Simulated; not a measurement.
# Ni2F6, PBE: a self-consistent calculation at fixed positions

Program: an electronic-structure code (development build), plane waves with its own PAW datasets. The cell is a known structure type with other elements put in, at an estimated volume. It was generated, and needn't be a real material.

## Input

Lengths are in Å, energies in eV and positions fractional. Keys for the starting density, mixing and convergence are left out.

```yaml
crystal:
  lattice:
    - [4.7793726, 0.0, 0.0]
    - [-2.3896863, 4.13906075, 0.0]
    - [-2.3896863, 1.37968725, 4.40622015]
  atoms:
    - { symbol: Ni, position: [0.0, 0.0, 0.0], spin: 2, spin_axis: [1.0, 0.0, 0.0] }
    - { symbol: Ni, position: [0.5, 0.5, 0.5], spin: 2, spin_axis: [-0.5, 0.86602, 0.0] }
    - { symbol: F, position: [0.8919, 0.75, 0.75] }
    - { symbol: F, position: [0.25, 0.3919, 0.75] }
    - { symbol: F, position: [0.6081, 0.1081, 0.75] }
    - { symbol: F, position: [0.1081, 0.25, 0.25] }
    - { symbol: F, position: [0.75, 0.6081, 0.25] }
    - { symbol: F, position: [0.3919, 0.8919, 0.25] }
kpoints:
  mp_grid: { grid: [5, 5, 4], shift: [0.0, 0.0, 0.5] }
magnetization:
  noncollinear: true
  spin_orbit: false
scf:
  occupations: { method: cold, width: 0.0112 }
hamiltonian:
  pseudopotentials: { kind: paw }
  xc: pbe
basis:
  ecutwfc: 420
```

## Result

- Free energy: -16525.6447 eV per cell, -2065.7056 eV per atom (its zero depends on the PAW datasets)
- Energy extrapolated to zero smearing: -16525.6447 eV per cell
- Valence electrons: 78
- k-points at the start of the run: 30
- Spin: spinor wavefunctions
- Total spin moment of the cell: about (1.0, 1.7, 0.0) μB

Electrons near each atom are the smooth valence density's integral over a sphere (radii in Å: Ni 1.38, F 0.96). The spheres may overlap, only waves up to 11 Å⁻¹ are summed, and the values aren't ionic charges. The spin moments are the program's own, under a smooth weight round each atom that overlaps its neighbours', so an atom can show some of a neighbour's spin and they needn't add up to the total.

| Atom | Electrons | Spin moment (x, y, z), μB |
|---|---|---|
| Ni 1 | 18.36 | 0.41, 0.71, 0.00 |
| Ni 2 | 18.36 | 0.41, 0.71, 0.00 |
| F 3 | 6.68 | 0.07, 0.12, 0.00 |
| F 4 | 6.68 | 0.07, 0.12, 0.00 |
| F 5 | 6.68 | 0.07, 0.12, 0.00 |
| F 6 | 6.68 | 0.07, 0.12, 0.00 |
| F 7 | 6.68 | 0.07, 0.12, 0.00 |
| F 8 | 6.68 | 0.07, 0.12, 0.00 |

Long-wave Fourier components of the smooth valence density, as its integral over the cell times exp(-iG·r), in electrons:

| h k l | d, Å | Re | Im |
|---|---|---|---|
| 0 1 1 | 3.508 | 31.2 | 0.00 |
| 1 0 -1 | 3.508 | 31.2 | 0.00 |
| 1 -1 0 | 3.508 | 31.2 | 0.00 |
| 0 1 -1 | 2.583 | 22.1 | 0.00 |
| 1 0 1 | 2.583 | 22.1 | 0.00 |
| 1 -1 -2 | 2.583 | 22.1 | 0.00 |
| 1 1 0 | 2.390 | 9.94 | 0.00 |
| 1 -2 -1 | 2.390 | 9.94 | 0.00 |
| 2 -1 -1 | 2.390 | 9.94 | 0.00 |
| 0 0 2 | 2.203 | -3.70 | 0.00 |
| 1 1 1 | 2.101 | -21.1 | 0.00 |
| 1 1 -1 | 2.101 | 21.1 | 0.00 |
| 1 -2 0 | 2.101 | -21.1 | 0.00 |
| 1 -2 -2 | 2.101 | 21.1 | 0.00 |

This state isn't known to be the ground state.
